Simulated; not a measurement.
# Sr2F12Pb2Sn, a composed functional: a self-consistent calculation at fixed positions

Program: an electronic-structure code (development build), plane waves with its own PAW datasets. The cell is a crystal's, with a point defect. It was generated, and needn't be a real material.

## Input

Lengths are in Å, energies in eV and positions fractional. Keys for the starting density, mixing and convergence are left out.

```yaml
crystal:
  lattice:
    - [5.517904, -0.020356, -0.027439]
    - [-0.020356, 5.422037, -0.00716]
    - [-0.047189, -0.012314, 9.577348]
  atoms:
    - { symbol: Sr, position: [0.000785, 0.985563, 0.008804] }
    - { symbol: Sr, position: [0.980452, 0.040512, 0.495342] }
    - { symbol: F, position: [0.216008, 0.230104, 0.277923] }
    - { symbol: F, position: [0.769682, 0.196363, 0.727858] }
    - { symbol: F, position: [0.803813, 0.813382, 0.246752] }
    - { symbol: F, position: [0.183393, 0.844887, 0.746749] }
    - { symbol: F, position: [0.848368, 0.791443, 0.763796] }
    - { symbol: F, position: [0.230652, 0.811214, 0.244432] }
    - { symbol: F, position: [0.195221, 0.183752, 0.777468] }
    - { symbol: F, position: [0.834391, 0.192848, 0.223037] }
    - { symbol: F, position: [0.023805, 0.488816, 0.499611] }
    - { symbol: F, position: [0.487381, 0.022784, 0.995007] }
    - { symbol: F, position: [0.493378, 0.518486, 0.98724] }
    - { symbol: F, position: [0.46656, 0.47889, 0.506841] }
    - { symbol: Pb, position: [0.560291, 0.550525, 0.23928] }
    - { symbol: Pb, position: [0.484998, 0.462897, 0.725265] }
    - { symbol: Sn, position: [0.522049, 0.963843, 0.693509] }
kpoints:
  mp_grid: { grid: [3, 4, 2], shift: [0.5, 0.5, 0.5] }
magnetization:
  spin_polarized: false
scf:
  occupations: { method: fermi_dirac }
  lower_state_search: "off"
hamiltonian:
  pseudopotentials: { kind: paw }
  xc: { exchange: r2scan, correlation: pbe }
basis:
  ecutwfc: 500
```

## Result

- Free energy: -46704.3549 eV per cell, -2747.3150 eV per atom (its zero depends on the PAW datasets)
- Energy extrapolated to zero smearing: -46704.2866 eV per cell
- Valence electrons: 146
- k-points at the start of the run: 12
- Spin: not polarised

Electrons near each atom are the smooth valence density's integral over a sphere (radii in Å: Sr 1.40, F 0.96, Pb 1.40, Sn 1.40). The spheres may overlap, only waves up to 11 Å⁻¹ are summed, and the values aren't ionic charges.

| Atom | Electrons |
|---|---|
| Sr 1 | 7.88 |
| Sr 2 | 7.91 |
| F 3 | 6.60 |
| F 4 | 6.88 |
| F 5 | 6.76 |
| F 6 | 6.81 |
| F 7 | 6.76 |
| F 8 | 6.66 |
| F 9 | 6.77 |
| F 10 | 6.66 |
| F 11 | 6.70 |
| F 12 | 6.68 |
| F 13 | 6.66 |
| F 14 | 6.73 |
| Pb 15 | 11.78 |
| Pb 16 | 12.08 |
| Sn 17 | 12.64 |

Long-wave Fourier components of the smooth valence density, as its integral over the cell times exp(-iG·r), in electrons:

| h k l | d, Å | Re | Im |
|---|---|---|---|
| 0 0 1 | 9.577 | -4.65 | 12.2 |
| 1 0 0 | 5.518 | -13.8 | 0.59 |
| 0 1 0 | 5.422 | 9.41 | -0.28 |
| 1 0 -1 | 4.801 | -10.4 | 11.6 |
| 0 0 2 | 4.788 | -38.8 | -10.5 |
| 1 0 1 | 4.761 | -5.10 | -9.27 |
| 0 1 -1 | 4.724 | 8.20 | -6.45 |
| 0 1 1 | 4.713 | 14.2 | 14.1 |
| 1 -1 0 | 3.882 | 26.6 | 2.32 |
| 1 1 0 | 3.853 | 22.3 | -1.38 |
| 1 0 -2 | 3.634 | 0.13 | -13.3 |
| 1 -1 -1 | 3.604 | -1.67 | 2.03 |
| 1 0 2 | 3.599 | 14.1 | 4.72 |
| 0 1 -2 | 3.594 | -9.16 | -1.87 |

This state isn't known to be the ground state.
